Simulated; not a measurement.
# Ru2F6, PBE +U: a self-consistent calculation at fixed positions

Program: an electronic-structure code (development build), plane waves with its own PAW datasets. The cell is a known structure type with other elements put in, at an estimated volume. It was generated, and needn't be a real material.

## Input

Lengths are in Å, energies in eV and positions fractional. Keys for the starting density, mixing and convergence are left out.

```yaml
crystal:
  lattice:
    - [0.0, 4.03850866, 4.03850866]
    - [4.03850866, 0.0, 4.03850866]
    - [4.03850866, 4.03850866, 0.0]
  symmetry: { detect: false, time_reversal: true }
  atoms:
    - { symbol: Ru, position: [0.0, 0.0, 0.0], spin: 5.0 }
    - { symbol: Ru, position: [0.5, 0.5, 0.5], spin: -5.0 }
    - { symbol: F, position: [0.75, 0.25, 0.25] }
    - { symbol: F, position: [0.25, 0.75, 0.75] }
    - { symbol: F, position: [0.25, 0.75, 0.25] }
    - { symbol: F, position: [0.75, 0.25, 0.75] }
    - { symbol: F, position: [0.25, 0.25, 0.75] }
    - { symbol: F, position: [0.75, 0.75, 0.25] }
kpoints:
  mp_grid: { grid: [4, 4, 4], shift: [0.0, 0.0, 0.0] }
magnetization:
  spin_polarized: true
scf:
  occupations: { method: fermi_dirac, width: 0.0159 }
hamiltonian:
  pseudopotentials: { kind: paw }
  xc: pbe
  hubbard:
    projectors: all-electron-ortho-atomic
    sites: [{ species: Ru, l: d, u_eff: 3.09 }]
basis:
  ecutwfc: 420
```

## Result

- Free energy: -16598.9319 eV per cell, -2074.8665 eV per atom (its zero depends on the PAW datasets)
- Energy extrapolated to zero smearing: -16598.9319 eV per cell
- Valence electrons: 74
- k-points at the start of the run: 36
- Spin: collinear
- Total spin moment of the cell: about 0.0 μB

Electrons near each atom are the smooth valence density's integral over a sphere (radii in Å: Ru 1.40, F 0.96). The spheres may overlap, only waves up to 11 Å⁻¹ are summed, and the values aren't ionic charges. The spin moments are the program's own, from other spheres that don't overlap.

| Atom | Electrons | Spin moment, μB |
|---|---|---|
| Ru 1 | 15.07 | 0.63 |
| Ru 2 | 15.07 | -0.63 |
| F 3 | 6.73 | 0.00 |
| F 4 | 6.73 | 0.00 |
| F 5 | 6.73 | 0.00 |
| F 6 | 6.73 | 0.00 |
| F 7 | 6.73 | 0.00 |
| F 8 | 6.73 | 0.00 |

Long-wave Fourier components of the smooth valence density, as its integral over the cell times exp(-iG·r), in electrons:

| h k l | d, Å | Re | Im |
|---|---|---|---|
| 1 0 0 | 4.663 | 0.04 | 0.00 |
| 1 1 1 | 4.663 | -0.04 | 0.00 |
| 0 1 1 | 4.038 | 35.2 | 0.00 |
| 1 0 1 | 4.038 | 35.3 | 0.00 |
| 1 1 0 | 4.038 | 35.3 | 0.00 |
| 0 1 -1 | 2.856 | 7.28 | 0.00 |
| 1 0 -1 | 2.856 | 7.39 | 0.00 |
| 1 1 2 | 2.856 | 7.39 | 0.00 |
| 1 2 1 | 2.856 | 7.39 | 0.00 |
| 1 -1 0 | 2.856 | 7.39 | 0.00 |
| 2 1 1 | 2.856 | 7.51 | 0.00 |
| 1 0 2 | 2.435 | -0.07 | 0.00 |
| 1 1 -1 | 2.435 | 0.07 | 0.00 |
| 1 2 0 | 2.435 | -0.07 | 0.00 |

This state isn't known to be the ground state.
